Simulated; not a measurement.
# Ge6Mn6Lu, PBE: a self-consistent calculation at fixed positions

Program: an electronic-structure code (development build), plane waves with its own PAW datasets. The cell is a slab in vacuum. It was generated, and needn't be a real material.

## Input

Lengths are in Å, energies in eV and positions fractional. Keys for the starting density, mixing and convergence are left out.

```yaml
crystal:
  lattice:
    - [5.526059, 0.0, 0.0]
    - [2.585749, -4.487926, 0.0]
    - [0.0, 0.0, 17.591219]
  atoms:
    - { symbol: Ge, position: [0.010946, 0.013739, 0.16338] }
    - { symbol: Ge, position: [0.004951, 0.007845, 0.018288] }
    - { symbol: Ge, position: [0.332591, 0.34502, 0.09151] }
    - { symbol: Ge, position: [0.666893, 0.679671, 0.090619] }
    - { symbol: Mn, position: [0.508589, 0.52398, 0.205699] }
    - { symbol: Mn, position: [0.004602, 0.521185, 0.20484] }
    - { symbol: Mn, position: [0.506838, 0.014434, 0.202593] }
    - { symbol: Mn, position: [0.507275, 0.057333, 0.426806] }
    - { symbol: Mn, position: [0.01484, 0.547901, 0.430004] }
    - { symbol: Mn, position: [0.511204, 0.545541, 0.430565] }
    - { symbol: Lu, position: [0.996984, 0.036583, 0.315872] }
    - { symbol: Ge, position: [0.330282, 0.374607, 0.316732] }
    - { symbol: Ge, position: [0.675537, 0.684566, 0.318683] }
kpoints:
  mp_grid: { grid: [4, 4, 1], shift: [0.0, 0.0, 0.0] }
magnetization:
  spin_polarized: false
scf:
  occupations: { method: fermi_dirac }
  lower_state_search: "off"
hamiltonian:
  pseudopotentials: { kind: paw }
  xc: pbe
basis:
  ecutwfc: 420
```

## Result

- Free energy: -63888.0478 eV per cell, -4914.4652 eV per atom (its zero depends on the PAW datasets)
- Energy extrapolated to zero smearing: -63887.6413 eV per cell
- Valence electrons: 199
- k-points at the start of the run: 10
- Spin: not polarised

Electrons near each atom are the smooth valence density's integral over a sphere (radii in Å: Ge 1.40, Mn 1.40, Lu 1.40). The spheres may overlap, only waves up to 11 Å⁻¹ are summed, and the values aren't ionic charges.

| Atom | Electrons |
|---|---|
| Ge 1 | 13.02 |
| Ge 2 | 12.47 |
| Ge 3 | 12.81 |
| Ge 4 | 12.80 |
| Mn 5 | 14.73 |
| Mn 6 | 14.72 |
| Mn 7 | 14.74 |
| Mn 8 | 14.41 |
| Mn 9 | 14.28 |
| Mn 10 | 14.34 |
| Lu 11 | 22.89 |
| Ge 12 | 13.29 |
| Ge 13 | 13.29 |

Long-wave Fourier components of the smooth valence density, as its integral over the cell times exp(-iG·r), in electrons:

| h k l | d, Å | Re | Im |
|---|---|---|---|
| 0 0 1 | 17.591 | -4.78 | -138 |
| 0 0 2 | 8.796 | -24.9 | 8.50 |
| 0 0 3 | 5.864 | 0.49 | -28.0 |
| 1 0 0 | 4.788 | -3.81 | 0.57 |
| 1 1 0 | 4.622 | -3.15 | 2.62 |
| 1 0 1 | 4.620 | 12.3 | 2.46 |
| 1 0 -1 | 4.620 | 10.9 | -4.71 |
| 0 1 0 | 4.488 | -5.78 | 2.26 |
| 1 1 1 | 4.471 | 10.6 | -1.14 |
| 1 1 -1 | 4.471 | 9.62 | -8.14 |
| 0 0 4 | 4.398 | -8.79 | 14.6 |
| 0 1 1 | 4.349 | 13.5 | 3.80 |
| 0 1 -1 | 4.349 | 11.9 | -6.62 |
| 1 0 2 | 4.205 | -4.04 | 0.93 |

This state isn't known to be the ground state.
